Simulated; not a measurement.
# Pb2F2Cl2Ge2Zr2Se2, a composed functional: a self-consistent calculation at fixed positions

Program: an electronic-structure code (development build), plane waves with its own PAW datasets. The cell is a stack of two films. It was generated, and needn't be a real material.

## Input

Lengths are in Å, energies in eV and positions fractional. Keys for the starting density, mixing and convergence are left out.

```yaml
crystal:
  lattice:
    - [7.615308, 0.175857, -0.023085]
    - [0.088555, 4.097184, -0.070641]
    - [-0.024702, -0.150109, 7.995189]
  atoms:
    - { symbol: Pb, position: [0.068504, 0.823427, 0.347333] }
    - { symbol: Pb, position: [0.66144, 0.3172, 0.102204] }
    - { symbol: F, position: [0.513865, 0.783685, 0.352046] }
    - { symbol: F, position: [0.243503, 0.314413, 0.123006] }
    - { symbol: Cl, position: [0.854293, 0.779935, 0.123554] }
    - { symbol: Cl, position: [0.89212, 0.272522, 0.36153] }
    - { symbol: Ge, position: [0.962445, 0.952455, 0.643805] }
    - { symbol: Ge, position: [0.905312, 0.416776, 0.834094] }
    - { symbol: Zr, position: [0.233772, 0.868894, 0.826575] }
    - { symbol: Zr, position: [0.678239, 0.411056, 0.627308] }
    - { symbol: Se, position: [0.59074, 0.90592, 0.862291] }
    - { symbol: Se, position: [0.329998, 0.383319, 0.650528] }
kpoints:
  mp_grid: { grid: [3, 5, 3], shift: [0.0, 0.0, 0.0] }
magnetization:
  spin_polarized: false
scf:
  occupations: { method: fermi_dirac, width: 0.0153 }
  lower_state_search: "off"
hamiltonian:
  pseudopotentials: { kind: paw }
  xc: { exchange: rpw86, correlation: lda }
basis:
  ecutwfc: 420
```

## Result

- Free energy: -56389.1586 eV per cell, -4699.0965 eV per atom (its zero depends on the PAW datasets)
- Energy extrapolated to zero smearing: -56389.1585 eV per cell
- Valence electrons: 140
- k-points at the start of the run: 23
- Spin: not polarised

Electrons near each atom are the smooth valence density's integral over a sphere (radii in Å: Pb 1.40, F 0.96, Cl 1.28, Ge 1.40, Zr 1.40, Se 1.40). The spheres may overlap, only waves up to 11 Å⁻¹ are summed, and the values aren't ionic charges.

| Atom | Electrons |
|---|---|
| Pb 1 | 12.29 |
| Pb 2 | 12.08 |
| F 3 | 6.61 |
| F 4 | 6.61 |
| Cl 5 | 6.58 |
| Cl 6 | 6.63 |
| Ge 7 | 13.37 |
| Ge 8 | 13.29 |
| Zr 9 | 10.02 |
| Zr 10 | 10.08 |
| Se 11 | 15.31 |
| Se 12 | 15.28 |

Long-wave Fourier components of the smooth valence density, as its integral over the cell times exp(-iG·r), in electrons:

| h k l | d, Å | Re | Im |
|---|---|---|---|
| 0 0 1 | 7.991 | 1.02 | 24.9 |
| 1 0 0 | 7.610 | 7.06 | 12.3 |
| 1 0 -1 | 5.524 | -11.1 | 13.7 |
| 1 0 1 | 5.497 | -7.89 | 6.27 |
| 0 1 0 | 4.092 | 0.14 | -1.94 |
| 0 0 2 | 3.996 | -22.1 | -2.61 |
| 2 0 0 | 3.805 | 2.20 | -0.60 |
| 0 1 -1 | 3.696 | -3.40 | -3.04 |
| 1 1 0 | 3.673 | 8.91 | 2.03 |
| 0 1 1 | 3.591 | 4.49 | -3.50 |
| 1 0 -2 | 3.545 | -3.80 | 2.20 |
| 1 -1 0 | 3.539 | 1.98 | -4.87 |
| 1 0 2 | 3.530 | -8.77 | 8.31 |
| 2 0 -1 | 3.442 | -0.15 | -7.43 |

This state isn't known to be the ground state.
